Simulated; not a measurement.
# P, a composed functional: a self-consistent calculation at fixed positions

Program: an electronic-structure code (development build), plane waves with its own PAW datasets. The system is an isolated atom, molecule or cluster in a periodic box.

## Input

Lengths are in Å, energies in eV and positions fractional. Keys for the starting density, mixing and convergence are left out.

```yaml
crystal:
  lattice:
    - [7.170157, 0.0, 0.0]
    - [0.0, 7.088845, 0.0]
    - [0.0, 0.0, 7.047804]
  atoms:
    - { symbol: P, position: [0.5, 0.5, 0.5], spin: 3.0 }
kpoints:
  mp_grid: { grid: [1, 1, 1], shift: [0.0, 0.0, 0.0] }
magnetization:
  spin_polarized: true
scf:
  occupations: { method: fermi_dirac }
hamiltonian:
  pseudopotentials: { kind: paw }
  xc: { exchange: r2scan, correlation: pbe }
basis:
  ecutwfc: 500
```

## Result

- Free energy: -755.6901 eV per cell, -755.6901 eV per atom (its zero depends on the PAW datasets)
- Energy extrapolated to zero smearing: -755.6901 eV per cell
- Valence electrons: 5
- k-points at the start of the run: 1
- Spin: collinear
- Total spin moment of the cell: about 3.0 μB

Electrons near each atom are the smooth valence density's integral over a sphere (radii in Å: P 1.39). The spheres may overlap, only waves up to 11 Å⁻¹ are summed, and the values aren't ionic charges. The spin moments are the program's own, from other spheres that don't overlap.

| Atom | Electrons | Spin moment, μB |
|---|---|---|
| P 1 | 3.75 | 2.99 |

Long-wave Fourier components of the smooth valence density, as its integral over the cell times exp(-iG·r), in electrons:

| h k l | d, Å | Re | Im |
|---|---|---|---|
| 1 0 0 | 7.170 | -4.12 | 0.00 |
| 0 1 0 | 7.089 | -4.10 | 0.00 |
| 0 0 1 | 7.048 | -4.09 | 0.00 |
| 1 1 0 | 5.041 | 3.39 | 0.00 |
| 1 -1 0 | 5.041 | 3.39 | 0.00 |
| 1 0 1 | 5.026 | 3.38 | 0.00 |
| 1 0 -1 | 5.026 | 3.38 | 0.00 |
| 0 1 1 | 4.998 | 3.37 | 0.00 |
| 0 1 -1 | 4.998 | 3.37 | 0.00 |
| 1 1 1 | 4.100 | -2.78 | 0.00 |
| 1 1 -1 | 4.100 | -2.78 | 0.00 |
| 1 -1 1 | 4.100 | -2.78 | 0.00 |
| 1 -1 -1 | 4.100 | -2.78 | 0.00 |
| 2 0 0 | 3.585 | 2.32 | 0.00 |

This state isn't known to be the ground state.
